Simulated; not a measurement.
# Be5Pd, PBE: a self-consistent calculation at fixed positions

Program: an electronic-structure code (development build), plane waves with its own PAW datasets. The cell is a known structure type with other elements put in, at an estimated volume. It was generated, and needn't be a real material.

## Input

Lengths are in Å, energies in eV and positions fractional. Keys for the starting density, mixing and convergence are left out.

```yaml
crystal:
  lattice:
    - [0.0, 2.956045, 2.956045]
    - [2.956045, 0.0, 2.956045]
    - [2.956045, 2.956045, 0.0]
  atoms:
    - { symbol: Be, position: [0.625, 0.625, 0.625] }
    - { symbol: Be, position: [0.125, 0.625, 0.625] }
    - { symbol: Be, position: [0.625, 0.625, 0.125] }
    - { symbol: Be, position: [0.625, 0.125, 0.625] }
    - { symbol: Pd, position: [0.0, 0.0, 0.0] }
    - { symbol: Be, position: [0.25, 0.25, 0.25] }
kpoints:
  mp_grid: { grid: [5, 5, 5], shift: [0.0, 0.0, 0.0] }
magnetization:
  spin_polarized: false
scf:
  occupations: { method: gaussian, width: 0.0149 }
  lower_state_search: "off"
hamiltonian:
  pseudopotentials: { kind: paw }
  xc: pbe
basis:
  ecutwfc: 420
```

## Result

- Free energy: -7438.4880 eV per cell, -1239.7480 eV per atom (its zero depends on the PAW datasets)
- Energy extrapolated to zero smearing: -7438.4879 eV per cell
- Valence electrons: 28
- k-points at the start of the run: 10
- Spin: not polarised

Electrons near each atom are the smooth valence density's integral over a sphere (radii in Å: Be 1.31, Pd 1.40). The spheres may overlap, only waves up to 11 Å⁻¹ are summed, and the values aren't ionic charges.

| Atom | Electrons |
|---|---|
| Be 1 | 2.61 |
| Be 2 | 2.61 |
| Be 3 | 2.61 |
| Be 4 | 2.61 |
| Pd 5 | 17.69 |
| Be 6 | 2.02 |

Long-wave Fourier components of the smooth valence density, as its integral over the cell times exp(-iG·r), in electrons:

| h k l | d, Å | Re | Im |
|---|---|---|---|
| 0 0 1 | 3.413 | 11.5 | 0.44 |
| 0 1 0 | 3.413 | 11.5 | 0.44 |
| 1 0 0 | 3.413 | 11.5 | 0.44 |
| 1 1 1 | 3.413 | 11.5 | -0.44 |
| 0 1 1 | 2.956 | 10.9 | 0.00 |
| 1 0 1 | 2.956 | 10.9 | 0.00 |
| 1 1 0 | 2.956 | 10.9 | 0.00 |
| 0 1 -1 | 2.090 | 7.93 | 0.00 |
| 1 0 -1 | 2.090 | 7.93 | 0.00 |
| 1 1 2 | 2.090 | 7.93 | 0.00 |
| 1 -1 0 | 2.090 | 7.93 | 0.00 |
| 1 2 1 | 2.090 | 7.93 | 0.00 |
| 2 1 1 | 2.090 | 7.93 | 0.00 |
| 1 1 -1 | 1.783 | 5.95 | 0.08 |

This state isn't known to be the ground state.
